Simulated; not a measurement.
# LuS2K, PBE: a self-consistent calculation at fixed positions

Program: an electronic-structure code (development build), plane waves with its own PAW datasets. The cell is a known structure type with other elements put in, at an estimated volume. It was generated, and needn't be a real material.

## Input

Lengths are in Å, energies in eV and positions fractional. Keys for the starting density, mixing and convergence are left out.

```yaml
crystal:
  lattice:
    - [1.9798, 3.429107, 0.0]
    - [-1.9798, 3.429107, 0.0]
    - [0.0, -2.286072, 7.552777]
  atoms:
    - { symbol: Lu, position: [0.5, 0.5, 0.5] }
    - { symbol: S, position: [0.2303, 0.2303, 0.6909] }
    - { symbol: S, position: [0.7697, 0.7697, 0.3091] }
    - { symbol: K, position: [0.0, 0.0, 0.0] }
kpoints:
  mp_grid: { grid: [5, 5, 3], shift: [0.5, 0.5, 0.5] }
magnetization:
  spin_polarized: false
scf:
  occupations: { method: fermi_dirac }
  lower_state_search: "off"
hamiltonian:
  pseudopotentials: { kind: paw }
  xc: pbe
basis:
  ecutwfc: 420
```

## Result

- Free energy: -18081.7395 eV per cell, -4520.4349 eV per atom (its zero depends on the PAW datasets)
- Energy extrapolated to zero smearing: -18081.7395 eV per cell
- Valence electrons: 46
- k-points at the start of the run: 24
- Spin: not polarised

Electrons near each atom are the smooth valence density's integral over a sphere (radii in Å: Lu 1.40, S 1.32, K 1.40). The spheres may overlap, only waves up to 11 Å⁻¹ are summed, and the values aren't ionic charges.

| Atom | Electrons |
|---|---|
| Lu 1 | 22.83 |
| S 2 | 5.41 |
| S 3 | 5.41 |
| K 4 | 7.84 |

Long-wave Fourier components of the smooth valence density, as its integral over the cell times exp(-iG·r), in electrons:

| h k l | d, Å | Re | Im |
|---|---|---|---|
| 0 0 1 | 7.553 | -19.1 | 0.00 |
| 0 0 2 | 3.776 | 19.7 | 0.00 |
| 0 1 0 | 3.390 | -11.9 | 0.00 |
| 1 0 0 | 3.390 | -11.9 | 0.00 |
| 1 1 -1 | 3.390 | -11.9 | 0.00 |
| 0 1 -1 | 3.282 | 17.4 | 0.00 |
| 1 0 -1 | 3.282 | 17.4 | 0.00 |
| 1 1 0 | 3.282 | 17.4 | 0.00 |
| 0 1 1 | 2.933 | 26.5 | 0.00 |
| 1 0 1 | 2.933 | 26.5 | 0.00 |
| 1 1 -2 | 2.933 | 26.5 | 0.00 |
| 0 1 -2 | 2.735 | -9.01 | 0.00 |
| 1 0 -2 | 2.735 | -9.01 | 0.00 |
| 1 1 1 | 2.735 | -9.01 | 0.00 |

This state isn't known to be the ground state.
